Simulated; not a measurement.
# Au4Pb2P4, PBE: a self-consistent calculation at fixed positions

Program: an electronic-structure code (development build), plane waves with its own PAW datasets. The cell is strained, with displaced atoms. It was generated, and needn't be a real material.

## Input

Lengths are in Å, energies in eV and positions fractional. Keys for the starting density, mixing and convergence are left out.

```yaml
crystal:
  lattice:
    - [3.221143, 0.02016, -0.029687]
    - [1.575154, -5.699858, -0.035279]
    - [0.102904, -0.040322, -11.323372]
  atoms:
    - { symbol: Au, position: [0.251331, 0.562761, 0.753354] }
    - { symbol: Au, position: [0.817806, 0.452559, 0.244633] }
    - { symbol: Au, position: [0.982085, 0.016947, 0.998712] }
    - { symbol: Au, position: [0.982339, 0.994654, 0.51039] }
    - { symbol: Pb, position: [0.471265, 0.040834, 0.767966] }
    - { symbol: Pb, position: [0.576648, 0.951853, 0.234561] }
    - { symbol: P, position: [0.231671, 0.571839, 0.968135] }
    - { symbol: P, position: [0.761947, 0.424363, 0.462418] }
    - { symbol: P, position: [0.756087, 0.42096, 0.039153] }
    - { symbol: P, position: [0.162018, 0.609547, 0.552531] }
kpoints:
  mp_grid: { grid: [6, 3, 2], shift: [0.0, 0.0, 0.0] }
magnetization:
  spin_polarized: false
scf:
  occupations: { method: cold, width: 0.0177 }
  lower_state_search: "off"
hamiltonian:
  pseudopotentials: { kind: paw }
  xc: pbe
basis:
  ecutwfc: 420
```

## Result

- Free energy: -79432.7574 eV per cell, -7943.2757 eV per atom (its zero depends on the PAW datasets)
- Energy extrapolated to zero smearing: -79432.7576 eV per cell
- Valence electrons: 124
- k-points at the start of the run: 20
- Spin: not polarised

Electrons near each atom are the smooth valence density's integral over a sphere (radii in Å: Au 1.40, Pb 1.40, P 1.39). The spheres may overlap, only waves up to 11 Å⁻¹ are summed, and the values aren't ionic charges.

| Atom | Electrons |
|---|---|
| Au 1 | 17.96 |
| Au 2 | 17.92 |
| Au 3 | 17.91 |
| Au 4 | 17.92 |
| Pb 5 | 11.98 |
| Pb 6 | 11.97 |
| P 7 | 5.33 |
| P 8 | 4.86 |
| P 9 | 5.51 |
| P 10 | 5.22 |

Long-wave Fourier components of the smooth valence density, as its integral over the cell times exp(-iG·r), in electrons:

| h k l | d, Å | Re | Im |
|---|---|---|---|
| 0 0 1 | 11.322 | 3.95 | 1.54 |
| 0 1 0 | 5.710 | 11.1 | 1.30 |
| 0 0 2 | 5.661 | -9.51 | -2.82 |
| 0 1 1 | 5.113 | -5.70 | -1.13 |
| 0 1 -1 | 5.083 | 7.37 | -4.69 |
| 0 1 2 | 4.035 | 30.3 | -3.14 |
| 0 1 -2 | 4.005 | 27.9 | -1.97 |
| 0 0 3 | 3.774 | -7.01 | 3.32 |
| 0 1 3 | 3.159 | -1.74 | 0.69 |
| 0 1 -3 | 3.138 | -4.67 | -3.99 |
| 1 0 0 | 3.110 | 15.8 | 4.08 |
| 1 1 0 | 3.090 | 14.3 | 3.11 |
| 1 0 1 | 3.011 | 26.7 | -4.46 |
| 1 1 1 | 2.995 | -24.2 | 5.09 |

This state isn't known to be the ground state.
